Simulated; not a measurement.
# Ge2Ti2Gd2, r2SCAN +U with spin-orbit coupling: a self-consistent calculation at fixed positions

Program: an electronic-structure code (development build), plane waves with its own PAW datasets. The cell matches entry 1522056 of the Crystallography Open Database, at 1.032 times its volume per atom.

## Input

Lengths are in Å, energies in eV and positions fractional. Keys for the starting density, mixing and convergence are left out.

```yaml
crystal:
  lattice:
    - [0.0, 4.108168, 0.0]
    - [4.108168, 0.0, 0.0]
    - [2.054084, 2.054084, -7.809057]
  atoms:
    - { symbol: Ge, position: [0.1268, 0.1268, 0.7464] }
    - { symbol: Ge, position: [0.8732, 0.8732, 0.2536] }
    - { symbol: Ti, position: [0.5, 0.0, 0.0] }
    - { symbol: Ti, position: [0.0, 0.5, 0.0] }
    - { symbol: Gd, position: [0.3251, 0.3251, 0.3498] }
    - { symbol: Gd, position: [0.6749, 0.6749, 0.6502] }
kpoints:
  mp_grid: { grid: [5, 5, 3], shift: [0.5, 0.5, 0.0] }
magnetization:
  noncollinear: true
  spin_orbit: true
scf:
  occupations: { method: cold, width: 0.0261 }
hamiltonian:
  pseudopotentials: { kind: paw_fr }
  xc: r2scan
  hubbard:
    projectors: all-electron-ortho-atomic
    sites: [{ species: Gd, l: f, u_eff: 6.99 }]
basis:
  ecutwfc: 500
```

## Result

- Free energy: -32248.5030 eV per cell, -5374.7505 eV per atom (its zero depends on the PAW datasets)
- Energy extrapolated to zero smearing: -32248.5030 eV per cell
- Valence electrons: 88
- k-points at the start of the run: 24
- Spin: spinor wavefunctions, with every site's spin moment under 0.01 μB

Electrons near each atom are the smooth valence density's integral over a sphere (radii in Å: Ge 1.40, Ti 1.40, Gd 1.40). The spheres may overlap, only waves up to 11 Å⁻¹ are summed, and the values aren't ionic charges.

| Atom | Electrons |
|---|---|
| Ge 1 | 13.18 |
| Ge 2 | 13.18 |
| Ti 3 | 10.70 |
| Ti 4 | 10.70 |
| Gd 5 | 16.01 |
| Gd 6 | 16.01 |

Eigenvalues of the Hubbard occupation matrices (spin and orbital together):

- Gd 5 4f: 0.00 0.00 0.00 0.00 0.00 0.00 0.97 0.97 0.98 0.98 0.98 0.98 0.98 0.98
- Gd 6 4f: 0.00 0.00 0.00 0.00 0.00 0.00 0.97 0.97 0.98 0.98 0.98 0.98 0.98 0.98

Long-wave Fourier components of the smooth valence density, as its integral over the cell times exp(-iG·r), in electrons:

| h k l | d, Å | Re | Im |
|---|---|---|---|
| 0 0 1 | 7.809 | 2.26 | 0.00 |
| 0 1 0 | 3.973 | 3.85 | 0.00 |
| 0 1 1 | 3.973 | 3.85 | 0.00 |
| 1 0 0 | 3.973 | 3.85 | 0.00 |
| 1 0 1 | 3.973 | 3.85 | 0.00 |
| 0 0 2 | 3.905 | -13.0 | 0.00 |
| 0 1 2 | 3.225 | 7.37 | 0.00 |
| 0 1 -1 | 3.225 | 7.37 | 0.00 |
| 1 0 2 | 3.225 | 7.37 | 0.00 |
| 1 0 -1 | 3.225 | 7.37 | 0.00 |
| 1 1 1 | 2.905 | 25.9 | 0.00 |
| 1 -1 0 | 2.905 | 25.9 | 0.00 |
| 1 1 0 | 2.723 | -25.3 | 0.00 |
| 1 1 2 | 2.723 | -25.3 | 0.00 |

A later search on this cell and these settings reached a state 3069 meV per atom lower, so the state above isn't the ground state.
